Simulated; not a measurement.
# Ag2B2Y, PBEsol: a self-consistent calculation at fixed positions

Program: an electronic-structure code (development build), plane waves with its own PAW datasets. The cell is a known structure type with other elements put in, then strained and with its atoms displaced. It was generated, and needn't be a real material.

## Input

Lengths are in Å, energies in eV and positions fractional. Keys for the starting density, mixing and convergence are left out.

```yaml
crystal:
  lattice:
    - [-0.029879, 3.791292, 0.025793]
    - [3.794431, -0.029879, 0.003806]
    - [1.877207, 1.846352, -5.051961]
  atoms:
    - { symbol: Ag, position: [0.750419, 0.25615, 0.494058] }
    - { symbol: Ag, position: [0.257705, 0.745424, 0.508019] }
    - { symbol: B, position: [0.379993, 0.354715, 0.255006] }
    - { symbol: B, position: [0.610747, 0.619174, 0.75373] }
    - { symbol: "Y", position: [0.993797, 0.999709, 0.982867] }
kpoints:
  mp_grid: { grid: [5, 5, 4], shift: [0.5, 0.0, 0.5] }
magnetization:
  spin_polarized: false
scf:
  occupations: { method: methfessel_paxton, width: 0.288 }
  lower_state_search: "off"
hamiltonian:
  pseudopotentials: { kind: paw }
  xc: pbesol
basis:
  ecutwfc: 420
```

## Result

- Free energy: -19143.3721 eV per cell, -3828.6744 eV per atom (its zero depends on the PAW datasets)
- Energy extrapolated to zero smearing: -19143.3708 eV per cell
- Valence electrons: 55
- k-points at the start of the run: 50
- Spin: not polarised

Electrons near each atom are the smooth valence density's integral over a sphere (radii in Å: Ag 1.40, B 1.15, Y 1.40). The spheres may overlap, only waves up to 11 Å⁻¹ are summed, and the values aren't ionic charges.

| Atom | Electrons |
|---|---|
| Ag 1 | 18.57 |
| Ag 2 | 18.58 |
| B 3 | 2.60 |
| B 4 | 2.62 |
| Y 5 | 8.85 |

Long-wave Fourier components of the smooth valence density, as its integral over the cell times exp(-iG·r), in electrons:

| h k l | d, Å | Re | Im |
|---|---|---|---|
| 0 0 1 | 5.066 | -24.3 | 1.10 |
| 1 0 0 | 3.566 | 3.04 | 0.20 |
| 0 1 0 | 3.556 | 3.00 | -0.17 |
| 0 1 1 | 3.551 | 3.40 | 0.55 |
| 1 0 1 | 3.535 | 5.77 | 0.85 |
| 1 -1 0 | 2.703 | -16.4 | 0.53 |
| 1 1 1 | 2.661 | -16.3 | 1.69 |
| 1 0 -1 | 2.539 | 4.99 | -0.20 |
| 0 0 2 | 2.533 | 23.8 | 0.73 |
| 0 1 -1 | 2.526 | 7.23 | -0.28 |
| 0 1 2 | 2.520 | 6.50 | 0.91 |
| 1 0 2 | 2.505 | 2.98 | 1.10 |
| 1 -1 -1 | 2.393 | 24.6 | -0.57 |
| 1 -1 1 | 2.377 | 23.9 | 0.02 |

This state isn't known to be the ground state.
